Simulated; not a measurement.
# Fe2O4Au2, r2SCAN: a self-consistent calculation at fixed positions

Program: an electronic-structure code (development build), plane waves with its own PAW datasets. The cell is a known structure type with other elements put in, then strained and with its atoms displaced. It was generated, and needn't be a real material.

## Input

Lengths are in Å, energies in eV and positions fractional. Keys for the starting density, mixing and convergence are left out.

```yaml
crystal:
  lattice:
    - [1.486818, 2.505287, 0.021617]
    - [-1.526243, 2.528049, 0.03081]
    - [-0.037497, 0.123455, 12.694097]
  atoms:
    - { symbol: Fe, position: [0.003805, 0.932052, 0.005943], spin: 4.0 }
    - { symbol: Fe, position: [0.053966, 0.029659, 0.490243], spin: -4.0 }
    - { symbol: O, position: [0.270311, 0.40001, 0.076831] }
    - { symbol: O, position: [0.663952, 0.701465, 0.571315] }
    - { symbol: O, position: [0.292431, 0.354052, 0.420102] }
    - { symbol: O, position: [0.663542, 0.671385, 0.916469] }
    - { symbol: Au, position: [0.381554, 0.292926, 0.239936] }
    - { symbol: Au, position: [0.682731, 0.658698, 0.75508] }
kpoints:
  mp_grid: { grid: [7, 7, 2], shift: [0.5, 0.5, 0.0] }
magnetization:
  spin_polarized: true
scf:
  occupations: { method: methfessel_paxton, width: 0.0262 }
hamiltonian:
  pseudopotentials: { kind: paw }
  xc: r2scan
basis:
  ecutwfc: 500
```

## Result

- Free energy: -37568.5619 eV per cell, -4696.0702 eV per atom (its zero depends on the PAW datasets)
- Energy extrapolated to zero smearing: -37568.5619 eV per cell
- Valence electrons: 94
- k-points at the start of the run: 50
- Spin: collinear
- Total spin moment of the cell: about 0.0 μB

Electrons near each atom are the smooth valence density's integral over a sphere (radii in Å: Fe 1.40, O 0.95, Au 1.40). The spheres may overlap, only waves up to 11 Å⁻¹ are summed, and the values aren't ionic charges. The spin moments are the program's own, from other spheres that don't overlap.

| Atom | Electrons | Spin moment, μB |
|---|---|---|
| Fe 1 | 16.66 | 3.34 |
| Fe 2 | 16.73 | -3.41 |
| O 3 | 5.91 | 0.26 |
| O 4 | 5.72 | -0.30 |
| O 5 | 5.86 | -0.26 |
| O 6 | 5.74 | 0.30 |
| Au 7 | 17.81 | 0.01 |
| Au 8 | 17.80 | 0.03 |

Long-wave Fourier components of the smooth valence density, as its integral over the cell times exp(-iG·r), in electrons:

| h k l | d, Å | Re | Im |
|---|---|---|---|
| 0 0 1 | 12.692 | 1.61 | -1.55 |
| 0 0 2 | 6.346 | 7.79 | 0.25 |
| 0 0 3 | 4.231 | -4.91 | -4.04 |
| 0 0 4 | 3.173 | 39.9 | 1.95 |
| 0 1 0 | 2.603 | 2.42 | 2.92 |
| 1 0 0 | 2.568 | 2.71 | -2.33 |
| 0 1 1 | 2.557 | -26.2 | 3.61 |
| 0 1 -1 | 2.542 | 21.3 | 8.53 |
| 0 0 5 | 2.538 | 4.33 | -4.47 |
| 1 0 1 | 2.519 | -21.9 | 3.75 |
| 1 1 0 | 2.516 | -0.66 | -0.30 |
| 1 0 -1 | 2.514 | 23.0 | 1.67 |
| 1 1 1 | 2.478 | 23.5 | 7.45 |
| 1 1 -1 | 2.459 | -20.9 | 11.0 |

This state isn't known to be the ground state.
